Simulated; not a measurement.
# As2Pt8, a composed functional: a self-consistent calculation at fixed positions

Program: an electronic-structure code (development build), plane waves with its own PAW datasets. The cell is a known structure type with other elements put in, at an estimated volume. It was generated, and needn't be a real material.

## Input

Lengths are in Å, energies in eV and positions fractional. Keys for the starting density, mixing and convergence are left out.

```yaml
crystal:
  lattice:
    - [0.0, 4.485187, 0.0]
    - [2.231244, -2.242593, 4.504135]
    - [6.591827, 2.242593, -4.504135]
  atoms:
    - { symbol: As, position: [0.25755, 0.75, 0.75] }
    - { symbol: As, position: [0.74245, 0.25, 0.25] }
    - { symbol: Pt, position: [0.8758, 0.4295, 0.6879] }
    - { symbol: Pt, position: [0.1342, 0.0705, 0.8121] }
    - { symbol: Pt, position: [0.1242, 0.5705, 0.3121] }
    - { symbol: Pt, position: [0.8658, 0.9295, 0.1879] }
    - { symbol: Pt, position: [0.38, 0.6854, 0.9438] }
    - { symbol: Pt, position: [0.6384, 0.8146, 0.5562] }
    - { symbol: Pt, position: [0.62, 0.3146, 0.0562] }
    - { symbol: Pt, position: [0.3616, 0.1854, 0.4438] }
kpoints:
  mp_grid: { grid: [3, 2, 1], shift: [0, 0, 0] }
magnetization:
  spin_polarized: false
scf:
  occupations: { method: fermi_dirac, width: 0.0848 }
hamiltonian:
  pseudopotentials: { kind: paw }
  xc:
    exchange: pbe
    correlation: pbe
    exx: { coeff: 0.19, omega: 0.156 }
basis:
  ecutwfc: 420
```

## Result

The hybrid ran on the mesh above. Its free energy and density were then corrected to a 5×4×3 mesh, by adding the change that a PBE run showed between the two meshes.

- Free energy: -109897.9851 eV per cell, -10989.7985 eV per atom (its zero depends on the PAW datasets)
- Valence electrons: 174
- k-points at the start of the run: 4
- Spin: not polarised

Electrons near each atom are the smooth valence density's integral over a sphere (radii in Å: As 1.40, Pt 1.40). The spheres may overlap, only waves up to 11 Å⁻¹ are summed, and the values aren't ionic charges.

| Atom | Electrons |
|---|---|
| As 1 | 17.96 |
| As 2 | 17.96 |
| Pt 3 | 17.29 |
| Pt 4 | 17.29 |
| Pt 5 | 17.29 |
| Pt 6 | 17.29 |
| Pt 7 | 17.28 |
| Pt 8 | 17.28 |
| Pt 9 | 17.28 |
| Pt 10 | 17.28 |

Long-wave Fourier components of the smooth valence density, as its integral over the cell times exp(-iG·r), in electrons:

| h k l | d, Å | Re | Im |
|---|---|---|---|
| 0 1 -1 | 4.504 | 18.8 | 0.00 |
| 1 -1 1 | 4.015 | -1.08 | 0.00 |
| 1 0 0 | 4.015 | -1.07 | 0.00 |
| 0 1 1 | 3.971 | -20.7 | 0.00 |
| 0 0 2 | 3.953 | -20.7 | 0.00 |
| 1 -1 0 | 3.905 | -21.0 | 0.00 |
| 1 0 1 | 3.905 | 21.1 | 0.00 |
| 1 0 -1 | 3.324 | -23.9 | 0.00 |
| 1 -1 2 | 3.324 | 23.9 | 0.00 |
| 1 0 2 | 3.145 | -0.46 | 0.00 |
| 1 -1 -1 | 3.145 | -0.45 | 0.00 |
| 1 1 0 | 2.680 | 16.4 | 0.00 |
| 1 -2 1 | 2.680 | -16.4 | 0.00 |
| 1 -2 0 | 2.584 | 75.0 | 0.00 |

This state isn't known to be the ground state.
